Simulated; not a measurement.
# PbCs2Cl6, r2SCAN: a self-consistent calculation at fixed positions

Program: an electronic-structure code (development build), plane waves with its own PAW datasets. The cell matches entry 1541553 of the Crystallography Open Database, at 0.998 times its volume per atom.

## Input

Lengths are in Å, energies in eV and positions fractional. Keys for the starting density, mixing and convergence are left out.

```yaml
crystal:
  lattice:
    - [0.0, 5.21379606, 5.21379606]
    - [5.21379606, 0.0, 5.21379606]
    - [5.21379606, 5.21379606, 0.0]
  atoms:
    - { symbol: Pb, position: [0.0, 0.0, 0.0] }
    - { symbol: Cs, position: [0.25, 0.25, 0.25] }
    - { symbol: Cs, position: [0.75, 0.75, 0.75] }
    - { symbol: Cl, position: [0.76, 0.24, 0.24] }
    - { symbol: Cl, position: [0.24, 0.76, 0.24] }
    - { symbol: Cl, position: [0.24, 0.76, 0.76] }
    - { symbol: Cl, position: [0.76, 0.24, 0.76] }
    - { symbol: Cl, position: [0.24, 0.24, 0.76] }
    - { symbol: Cl, position: [0.76, 0.76, 0.24] }
kpoints:
  mp_grid: { grid: [3, 3, 3], shift: [0.0, 0.0, 0.0] }
magnetization:
  spin_polarized: false
scf:
  occupations: { method: tetrahedron }
  lower_state_search: "off"
hamiltonian:
  pseudopotentials: { kind: paw }
  xc: r2scan
basis:
  ecutwfc: 500
```

## Result

- Free energy: -29808.2570 eV per cell, -3312.0286 eV per atom (its zero depends on the PAW datasets)
- Valence electrons: 74
- k-points at the start of the run: 4
- Spin: not polarised

Electrons near each atom are the smooth valence density's integral over a sphere (radii in Å: Pb 1.40, Cs 1.40, Cl 1.28). The spheres may overlap, only waves up to 11 Å⁻¹ are summed, and the values aren't ionic charges.

| Atom | Electrons |
|---|---|
| Pb 1 | 12.01 |
| Cs 2 | 6.68 |
| Cs 3 | 6.68 |
| Cl 4 | 6.22 |
| Cl 5 | 6.22 |
| Cl 6 | 6.22 |
| Cl 7 | 6.22 |
| Cl 8 | 6.22 |
| Cl 9 | 6.22 |

Long-wave Fourier components of the smooth valence density, as its integral over the cell times exp(-iG·r), in electrons:

| h k l | d, Å | Re | Im |
|---|---|---|---|
| 0 0 1 | 6.020 | 13.7 | 0.00 |
| 0 1 0 | 6.020 | 13.7 | 0.00 |
| 1 0 0 | 6.020 | 13.7 | 0.00 |
| 1 1 1 | 6.020 | 13.7 | 0.00 |
| 0 1 1 | 5.214 | 10.2 | 0.00 |
| 1 0 1 | 5.214 | 10.2 | 0.00 |
| 1 1 0 | 5.214 | 10.2 | 0.00 |
| 0 1 -1 | 3.687 | 8.34 | 0.00 |
| 1 0 -1 | 3.687 | 8.34 | 0.00 |
| 1 1 2 | 3.687 | 8.34 | 0.00 |
| 1 2 1 | 3.687 | 8.34 | 0.00 |
| 1 -1 0 | 3.687 | 8.34 | 0.00 |
| 2 1 1 | 3.687 | 8.34 | 0.00 |
| 0 1 2 | 3.144 | 7.25 | 0.00 |

This state isn't known to be the ground state.
